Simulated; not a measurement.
# F6VHf, r2SCAN +U: a self-consistent calculation at fixed positions

Program: an electronic-structure code (development build), plane waves with its own PAW datasets. The cell matches entry 1532184 of the Crystallography Open Database, at 1.008 times its volume per atom.

## Input

Lengths are in Å, energies in eV and positions fractional. Keys for the starting density, mixing and convergence are left out.

```yaml
crystal:
  lattice:
    - [0.0, 4.03226775, 4.03226775]
    - [4.03226775, 0.0, 4.03226775]
    - [4.03226775, 4.03226775, 0.0]
  atoms:
    - { symbol: F, position: [0.24491, 0.24491, 0.75509] }
    - { symbol: F, position: [0.75509, 0.75509, 0.24491] }
    - { symbol: F, position: [0.75509, 0.24491, 0.24491] }
    - { symbol: F, position: [0.24491, 0.75509, 0.75509] }
    - { symbol: F, position: [0.24491, 0.75509, 0.24491] }
    - { symbol: F, position: [0.75509, 0.24491, 0.75509] }
    - { symbol: V, position: [0.5, 0.5, 0.5] }
    - { symbol: Hf, position: [0.0, 0.0, 0.0] }
kpoints:
  mp_grid: { grid: [4, 4, 4], shift: [0.0, 0.0, 0.0] }
magnetization:
  spin_polarized: true
scf:
  occupations: { method: fermi_dirac, width: 0.022 }
hamiltonian:
  pseudopotentials: { kind: paw }
  xc: r2scan
  hubbard:
    projectors: all-electron-ortho-atomic
    sites: [{ species: V, l: d, u_eff: 1.17 }]
basis:
  ecutwfc: 500
```

## Result

- Free energy: -23520.4343 eV per cell, -2940.0543 eV per atom (its zero depends on the PAW datasets)
- Energy extrapolated to zero smearing: -23520.4343 eV per cell
- Valence electrons: 81
- k-points at the start of the run: 8
- Spin: collinear
- Total spin moment of the cell: about 3.0 μB

Electrons near each atom are the smooth valence density's integral over a sphere (radii in Å: F 0.96, V 1.40, Hf 1.40). The spheres may overlap, only waves up to 11 Å⁻¹ are summed, and the values aren't ionic charges. The spin moments are the program's own, from other spheres that don't overlap.

| Atom | Electrons | Spin moment, μB |
|---|---|---|
| F 1 | 6.81 | 0.01 |
| F 2 | 6.81 | 0.01 |
| F 3 | 6.81 | 0.01 |
| F 4 | 6.81 | 0.01 |
| F 5 | 6.81 | 0.01 |
| F 6 | 6.81 | 0.01 |
| V 7 | 12.27 | 2.26 |
| Hf 8 | 24.65 | 0.01 |

Eigenvalues of the Hubbard occupation matrices (spin up; spin down):

- V 7 3d: 0.10 0.10 0.99 0.99 0.99; 0.03 0.03 0.03 0.09 0.09

Long-wave Fourier components of the smooth valence density, as its integral over the cell times exp(-iG·r), in electrons:

| h k l | d, Å | Re | Im |
|---|---|---|---|
| 0 0 1 | 4.656 | 12.0 | 0.00 |
| 0 1 0 | 4.656 | 12.0 | 0.00 |
| 1 0 0 | 4.656 | 12.0 | 0.00 |
| 1 1 1 | 4.656 | 12.0 | 0.00 |
| 0 1 1 | 4.032 | 42.2 | 0.00 |
| 1 0 1 | 4.032 | 42.2 | 0.00 |
| 1 1 0 | 4.032 | 42.2 | 0.00 |
| 0 1 -1 | 2.851 | 14.1 | 0.00 |
| 1 0 -1 | 2.851 | 14.1 | 0.00 |
| 1 1 2 | 2.851 | 14.1 | 0.00 |
| 1 2 1 | 2.851 | 14.1 | 0.00 |
| 1 -1 0 | 2.851 | 14.1 | 0.00 |
| 2 1 1 | 2.851 | 14.1 | 0.00 |
| 0 1 2 | 2.432 | 7.41 | 0.00 |

This state isn't known to be the ground state.
